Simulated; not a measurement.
# CuFeSe2, PBEsol +U with spin-orbit coupling: a self-consistent calculation at fixed positions

Program: an electronic-structure code (development build), plane waves with its own PAW datasets. The cell is a known structure type with other elements put in, at an estimated volume. It was generated, and needn't be a real material.

## Input

Lengths are in Å, energies in eV and positions fractional. Keys for the starting density, mixing and convergence are left out.

```yaml
crystal:
  lattice:
    - [1.820697, 3.153534, 0.0]
    - [-1.820697, 3.153534, 0.0]
    - [0.0, -2.102356, 6.633079]
  atoms:
    - { symbol: Cu, position: [0.5, 0.5, 0.5], spin: 1, spin_axis: [0.0, -0.30214, 0.95326] }
    - { symbol: Fe, position: [0.0, 0.0, 0.0], spin: 4, spin_axis: [0.0, -0.30214, 0.95326] }
    - { symbol: Se, position: [0.2656, 0.2656, 0.7968] }
    - { symbol: Se, position: [0.7344, 0.7344, 0.2032] }
kpoints:
  mp_grid: { grid: [6, 6, 3], shift: [0.0, 0.0, 0.0] }
magnetization:
  noncollinear: true
  spin_orbit: true
scf:
  occupations: { method: fermi_dirac }
hamiltonian:
  pseudopotentials: { kind: paw_fr }
  xc: pbesol
  hubbard:
    projectors: all-electron-ortho-atomic
    sites:
      - { species: Cu, l: d, u_eff: 3.92 }
      - { species: Fe, l: d, u_eff: 4.73 }
basis:
  ecutwfc: 420
```

## Result

- Free energy: -21884.0721 eV per cell, -5471.0180 eV per atom (its zero depends on the PAW datasets)
- Energy extrapolated to zero smearing: -21884.0554 eV per cell
- Valence electrons: 67
- k-points at the start of the run: 34
- Spin: spinor wavefunctions
- Total spin moment of the cell: about (0.0, 1.0, 2.9) μB

Electrons near each atom are the smooth valence density's integral over a sphere (radii in Å: Cu 1.40, Fe 1.40, Se 1.40). The spheres may overlap, only waves up to 11 Å⁻¹ are summed, and the values aren't ionic charges. The spin moments are the program's own, under a smooth weight round each atom that overlaps its neighbours', so an atom can show some of a neighbour's spin and they needn't add up to the total.

| Atom | Electrons | Spin moment (x, y, z), μB |
|---|---|---|
| Cu 1 | 18.01 | 0.00, -0.01, -0.02 |
| Fe 2 | 15.52 | 0.00, 0.99, 2.90 |
| Se 3 | 15.02 | 0.00, -0.02, -0.07 |
| Se 4 | 15.02 | 0.00, -0.02, -0.07 |

Eigenvalues of the Hubbard occupation matrices (spin and orbital together):

- Cu 1 3d: 0.97 0.97 0.99 0.99 0.99 1.00 1.00 1.00 1.00 1.00
- Fe 2 3d: 0.04 0.04 0.20 0.31 0.94 0.95 0.98 0.99 0.99 0.99

Long-wave Fourier components of the smooth valence density, as its integral over the cell times exp(-iG·r), in electrons:

| h k l | d, Å | Re | Im |
|---|---|---|---|
| 0 0 1 | 6.633 | 5.33 | 0.00 |
| 0 0 2 | 3.317 | 7.92 | 0.00 |
| 0 1 0 | 3.115 | -5.44 | 0.00 |
| 1 0 0 | 3.115 | -5.44 | 0.00 |
| 1 1 -1 | 3.115 | -5.41 | 0.00 |
| 0 1 -1 | 3.006 | 4.59 | 0.00 |
| 1 0 -1 | 3.006 | 4.59 | 0.00 |
| 1 1 0 | 3.006 | 4.56 | 0.00 |
| 0 1 1 | 2.663 | 42.7 | 0.00 |
| 1 0 1 | 2.663 | 42.7 | 0.00 |
| 1 1 -2 | 2.663 | 42.8 | 0.00 |
| 0 1 -2 | 2.472 | -12.1 | 0.00 |
| 1 0 -2 | 2.472 | -12.1 | 0.00 |
| 1 1 1 | 2.472 | -12.2 | 0.00 |

This state isn't known to be the ground state.
